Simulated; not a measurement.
# Pb4O4H2I2, a composed functional: a self-consistent calculation at fixed positions

Program: an electronic-structure code (development build), plane waves with its own PAW datasets. The cell matches entry 9017630 of the Crystallography Open Database, at 1.003 times its volume per atom.

## Input

Lengths are in Å, energies in eV and positions fractional. Keys for the starting density, mixing and convergence are left out.

```yaml
crystal:
  lattice:
    - [0.0, 4.101746, 0.0]
    - [6.862603, -2.050873, 0.0]
    - [3.381811, 0.0, -8.978133]
  atoms:
    - { symbol: Pb, position: [0.65087, 0.30174, 0.46014] }
    - { symbol: Pb, position: [0.34913, 0.69826, 0.53986] }
    - { symbol: Pb, position: [0.66367, 0.32734, 0.85829] }
    - { symbol: Pb, position: [0.33633, 0.67266, 0.14171] }
    - { symbol: O, position: [0.7482, 0.4964, 0.612] }
    - { symbol: O, position: [0.2518, 0.5036, 0.388] }
    - { symbol: O, position: [0.7387, 0.4774, 0.172] }
    - { symbol: O, position: [0.2613, 0.5226, 0.828] }
    - { symbol: H, position: [0.6907, 0.3814, 0.1164] }
    - { symbol: H, position: [0.3093, 0.6186, 0.8836] }
    - { symbol: I, position: [0.49248, 0.98496, 0.7671] }
    - { symbol: I, position: [0.50752, 0.01504, 0.2329] }
kpoints:
  mp_grid: { grid: [5, 3, 2], shift: [0.0, 0.5, 0.0] }
magnetization:
  spin_polarized: false
scf:
  occupations: { method: gaussian, width: 0.0723 }
  lower_state_search: "off"
hamiltonian:
  pseudopotentials: { kind: paw }
  xc: { exchange: { rpbe: 0.82, rpw86: 0.18 }, correlation: pbesol }
basis:
  ecutwfc: 420
```

## Result

- Free energy: -65197.9328 eV per cell, -5433.1611 eV per atom (its zero depends on the PAW datasets)
- Energy extrapolated to zero smearing: -65197.9328 eV per cell
- Valence electrons: 116
- k-points at the start of the run: 16
- Spin: not polarised

Electrons near each atom are the smooth valence density's integral over a sphere (radii in Å: Pb 1.40, O 0.95, H 0.66, I 1.40). The spheres may overlap, only waves up to 11 Å⁻¹ are summed, and the values aren't ionic charges.

| Atom | Electrons |
|---|---|
| Pb 1 | 11.95 |
| Pb 2 | 11.95 |
| Pb 3 | 12.03 |
| Pb 4 | 12.03 |
| O 5 | 5.64 |
| O 6 | 5.64 |
| O 7 | 5.82 |
| O 8 | 5.82 |
| H 9 | 1.04 |
| H 10 | 1.04 |
| I 11 | 15.25 |
| I 12 | 15.25 |

Long-wave Fourier components of the smooth valence density, as its integral over the cell times exp(-iG·r), in electrons:

| h k l | d, Å | Re | Im |
|---|---|---|---|
| 0 0 1 | 8.978 | -7.35 | 0.00 |
| 0 1 0 | 6.422 | -12.8 | 0.00 |
| 0 1 1 | 6.399 | 11.8 | 0.00 |
| 0 1 -1 | 4.523 | 0.72 | 0.00 |
| 0 1 2 | 4.498 | -1.55 | 0.00 |
| 0 0 2 | 4.489 | -16.2 | 0.00 |
| 1 0 0 | 3.907 | -46.6 | 0.00 |
| 1 -1 0 | 3.907 | -46.6 | 0.00 |
| 1 0 1 | 3.732 | -2.97 | 0.00 |
| 1 -1 -1 | 3.732 | -2.97 | 0.00 |
| 1 0 -1 | 3.450 | 4.97 | 0.00 |
| 1 -1 1 | 3.450 | 4.97 | 0.00 |
| 0 2 1 | 3.431 | -3.03 | 0.00 |
| 0 2 0 | 3.211 | 17.9 | 0.00 |

This state isn't known to be the ground state.
